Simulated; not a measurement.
# O6BaIrB2Ca, PBE: a self-consistent calculation at fixed positions

Program: an electronic-structure code (development build), plane waves with its own PAW datasets. The cell is a crystal's, with a point defect. It was generated, and needn't be a real material.

## Input

Lengths are in Å, energies in eV and positions fractional. Keys for the starting density, mixing and convergence are left out.

```yaml
crystal:
  lattice:
    - [0.094768, 5.300183, -0.007913]
    - [4.62757, -2.566035, -0.047849]
    - [-1.406918, 2.631247, -5.59595]
  atoms:
    - { symbol: O, position: [0.289176, 0.384118, 0.813263] }
    - { symbol: O, position: [0.701732, 0.617325, 0.18579] }
    - { symbol: Ba, position: [0.216022, 0.754158, 0.312157] }
    - { symbol: Ir, position: [0.79336, 0.266811, 0.686994] }
    - { symbol: O, position: [0.29619, 0.754009, 0.718699] }
    - { symbol: O, position: [0.263904, 0.23691, 0.261504] }
    - { symbol: O, position: [0.705808, 0.22984, 0.274326] }
    - { symbol: O, position: [0.742624, 0.750497, 0.718262] }
    - { symbol: B, position: [0.426657, 0.630867, 0.755127] }
    - { symbol: B, position: [0.575727, 0.373695, 0.238721] }
    - { symbol: Ca, position: [0.993044, 0.998345, 0.004646] }
kpoints:
  mp_grid: { grid: [4, 4, 3], shift: [0.5, 0.5, 0.5] }
magnetization:
  spin_polarized: false
scf:
  occupations: { method: fermi_dirac }
  lower_state_search: "off"
hamiltonian:
  pseudopotentials: { kind: paw }
  xc: pbe
basis:
  ecutwfc: 420
```

## Result

- Free energy: -23422.2886 eV per cell, -2129.2990 eV per atom (its zero depends on the PAW datasets)
- Energy extrapolated to zero smearing: -23422.1505 eV per cell
- Valence electrons: 79
- k-points at the start of the run: 24
- Spin: not polarised

Electrons near each atom are the smooth valence density's integral over a sphere (radii in Å: O 0.95, Ba 1.40, Ir 1.40, B 1.15, Ca 1.40). The spheres may overlap, only waves up to 11 Å⁻¹ are summed, and the values aren't ionic charges.

| Atom | Electrons |
|---|---|
| O 1 | 5.87 |
| O 2 | 5.97 |
| Ba 3 | 7.44 |
| Ir 4 | 15.22 |
| O 5 | 5.89 |
| O 6 | 5.82 |
| O 7 | 5.88 |
| O 8 | 5.73 |
| B 9 | 6.10 |
| B 10 | 5.87 |
| Ca 11 | 8.80 |

Long-wave Fourier components of the smooth valence density, as its integral over the cell times exp(-iG·r), in electrons:

| h k l | d, Å | Re | Im |
|---|---|---|---|
| 0 0 1 | 5.608 | 1.04 | 6.13 |
| 0 1 0 | 4.535 | -3.19 | -6.97 |
| 1 0 0 | 4.490 | 2.19 | 7.14 |
| 1 -1 1 | 4.369 | 2.98 | -7.04 |
| 1 0 1 | 4.120 | -0.94 | -0.43 |
| 0 1 -1 | 4.033 | 4.38 | 4.32 |
| 1 -1 0 | 4.015 | -0.37 | 1.24 |
| 0 1 1 | 3.172 | 1.90 | -0.31 |
| 1 0 -1 | 3.102 | 7.33 | -4.52 |
| 1 -1 2 | 3.066 | 7.85 | 2.78 |
| 0 0 2 | 2.804 | -27.9 | -6.23 |
| 1 0 2 | 2.754 | 23.1 | -4.85 |
| 1 1 0 | 2.728 | 13.9 | -2.47 |
| 1 -1 -1 | 2.719 | 23.6 | 5.59 |

This state isn't known to be the ground state.
